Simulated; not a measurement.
# DyCl2, PBE +U with spin-orbit coupling: a self-consistent calculation at fixed positions

Program: an electronic-structure code (development build), plane waves with its own PAW datasets. The cell is a known structure type with other elements put in, at an estimated volume. It was generated, and needn't be a real material.

## Input

Lengths are in Å, energies in eV and positions fractional. Keys for the starting density, mixing and convergence are left out.

```yaml
crystal:
  lattice:
    - [0.0, 3.35542289, 3.35542289]
    - [3.35542289, 0.0, 3.35542289]
    - [3.35542289, 3.35542289, 0.0]
  atoms:
    - { symbol: Dy, position: [0.0, 0.0, 0.0] }
    - { symbol: Cl, position: [0.25, 0.25, 0.25] }
    - { symbol: Cl, position: [0.75, 0.75, 0.75] }
kpoints:
  mp_grid: { grid: [5, 5, 5], shift: [0.0, 0.0, 0.0] }
magnetization:
  noncollinear: true
  spin_orbit: true
scf:
  occupations: { method: fermi_dirac }
hamiltonian:
  pseudopotentials: { kind: paw_fr }
  xc: pbe
  hubbard:
    projectors: all-electron-ortho-atomic
    sites: [{ species: Dy, l: f, u_eff: 3.76 }]
basis:
  ecutwfc: 420
```

## Result

- Free energy: -12779.8889 eV per cell, -4259.9630 eV per atom (its zero depends on the PAW datasets)
- Energy extrapolated to zero smearing: -12779.8889 eV per cell
- Valence electrons: 34
- k-points at the start of the run: 10
- Spin: spinor wavefunctions, with every site's spin moment under 0.01 μB

Electrons near each atom are the smooth valence density's integral over a sphere (radii in Å: Dy 1.40, Cl 1.28). The spheres may overlap, only waves up to 11 Å⁻¹ are summed, and the values aren't ionic charges.

| Atom | Electrons |
|---|---|
| Dy 1 | 17.90 |
| Cl 2 | 6.29 |
| Cl 3 | 6.29 |

Eigenvalues of the Hubbard occupation matrices (spin and orbital together):

- Dy 1 4f: 0.00 0.00 0.01 0.01 0.99 0.99 0.99 0.99 1.00 1.00 1.00 1.00 1.00 1.00

Long-wave Fourier components of the smooth valence density, as the integral over the cell of the density times exp(-iG·r), in electrons:

| h k l | d, Å | Re | Im |
|---|---|---|---|
| 0 0 1 | 3.874 | 14.8 | 0.00 |
| 0 1 0 | 3.874 | 14.8 | 0.00 |
| 1 0 0 | 3.874 | 14.8 | 0.00 |
| 1 1 1 | 3.874 | 14.8 | 0.00 |
| 0 1 1 | 3.355 | 5.54 | 0.00 |
| 1 0 1 | 3.355 | 5.54 | 0.00 |
| 1 1 0 | 3.355 | 5.54 | 0.00 |
| 0 1 -1 | 2.373 | 15.2 | 0.00 |
| 1 0 -1 | 2.373 | 15.2 | 0.00 |
| 1 1 2 | 2.373 | 15.2 | 0.00 |
| 1 2 1 | 2.373 | 15.2 | 0.00 |
| 1 -1 0 | 2.373 | 15.2 | 0.00 |
| 2 1 1 | 2.373 | 15.2 | 0.00 |
| 0 1 2 | 2.023 | 8.95 | 0.00 |

A later search on this cell and these settings reached a lower state, so the state above isn't the ground state. An open f shell has many self-consistent states, and a run often ends in a higher one.
